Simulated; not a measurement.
# Si4Te4Br2, PBE: a self-consistent calculation at fixed positions

Program: an electronic-structure code (development build), plane waves with its own PAW datasets. The cell is disordered. It was generated, and needn't be a real material.

## Input

Lengths are in Å, energies in eV and positions fractional. Keys for the starting density, mixing and convergence are left out.

```yaml
crystal:
  lattice:
    - [6.875432, -0.148834, -0.585676]
    - [-1.823945, 6.843824, -0.749468]
    - [-1.27917, -0.050565, 5.791534]
  atoms:
    - { symbol: Si, position: [0.712366, 0.496997, 0.768844] }
    - { symbol: Si, position: [0.721817, 0.887505, 0.625948] }
    - { symbol: Si, position: [0.841825, 0.567451, 0.270317] }
    - { symbol: Si, position: [0.45489, 0.117632, 0.790423] }
    - { symbol: Te, position: [0.085248, 0.943499, 0.080931] }
    - { symbol: Te, position: [0.56952, 0.186951, 0.340714] }
    - { symbol: Te, position: [0.155244, 0.437851, 0.082573] }
    - { symbol: Te, position: [0.075372, 0.254088, 0.542294] }
    - { symbol: Br, position: [0.192901, 0.711321, 0.702079] }
    - { symbol: Br, position: [0.617906, 0.835047, 0.062587] }
kpoints:
  mp_grid: { grid: [3, 3, 3], shift: [0.0, 0.5, 0.0] }
magnetization:
  spin_polarized: false
scf:
  occupations: { method: fermi_dirac }
  lower_state_search: "off"
hamiltonian:
  pseudopotentials: { kind: paw }
  xc: pbe
basis:
  ecutwfc: 420
```

## Result

- Free energy: -36023.5092 eV per cell, -3602.3509 eV per atom (its zero depends on the PAW datasets)
- Energy extrapolated to zero smearing: -36023.4015 eV per cell
- Valence electrons: 94
- k-points at the start of the run: 14
- Spin: not polarised

Electrons near each atom are the smooth valence density's integral over a sphere (radii in Å: Si 1.40, Te 1.40, Br 1.40). The spheres may overlap, only waves up to 11 Å⁻¹ are summed, and the values aren't ionic charges.

| Atom | Electrons |
|---|---|
| Si 1 | 2.79 |
| Si 2 | 2.73 |
| Si 3 | 2.77 |
| Si 4 | 2.79 |
| Te 5 | 13.92 |
| Te 6 | 13.98 |
| Te 7 | 13.91 |
| Te 8 | 13.92 |
| Br 9 | 6.04 |
| Br 10 | 6.07 |

Long-wave Fourier components of the smooth valence density, as its integral over the cell times exp(-iG·r), in electrons:

| h k l | d, Å | Re | Im |
|---|---|---|---|
| 0 1 0 | 6.790 | 5.57 | -15.7 |
| 1 0 0 | 6.291 | 14.8 | -13.1 |
| 0 0 1 | 5.601 | 5.34 | -13.2 |
| 1 -1 0 | 5.502 | -2.48 | 5.11 |
| 1 0 -1 | 5.082 | 4.58 | -12.0 |
| 0 1 -1 | 4.670 | 7.81 | 22.2 |
| 1 -1 -1 | 4.295 | 11.2 | -3.59 |
| 1 1 0 | 4.053 | -8.00 | 6.07 |
| 0 1 1 | 4.039 | -7.86 | 14.0 |
| 1 1 -1 | 3.875 | -8.09 | 3.06 |
| 1 0 1 | 3.638 | 7.58 | -5.25 |
| 1 -1 1 | 3.637 | -0.32 | 0.91 |
| 1 -2 0 | 3.446 | 0.15 | -19.2 |
| 0 2 0 | 3.395 | -4.60 | 7.58 |

This state isn't known to be the ground state.
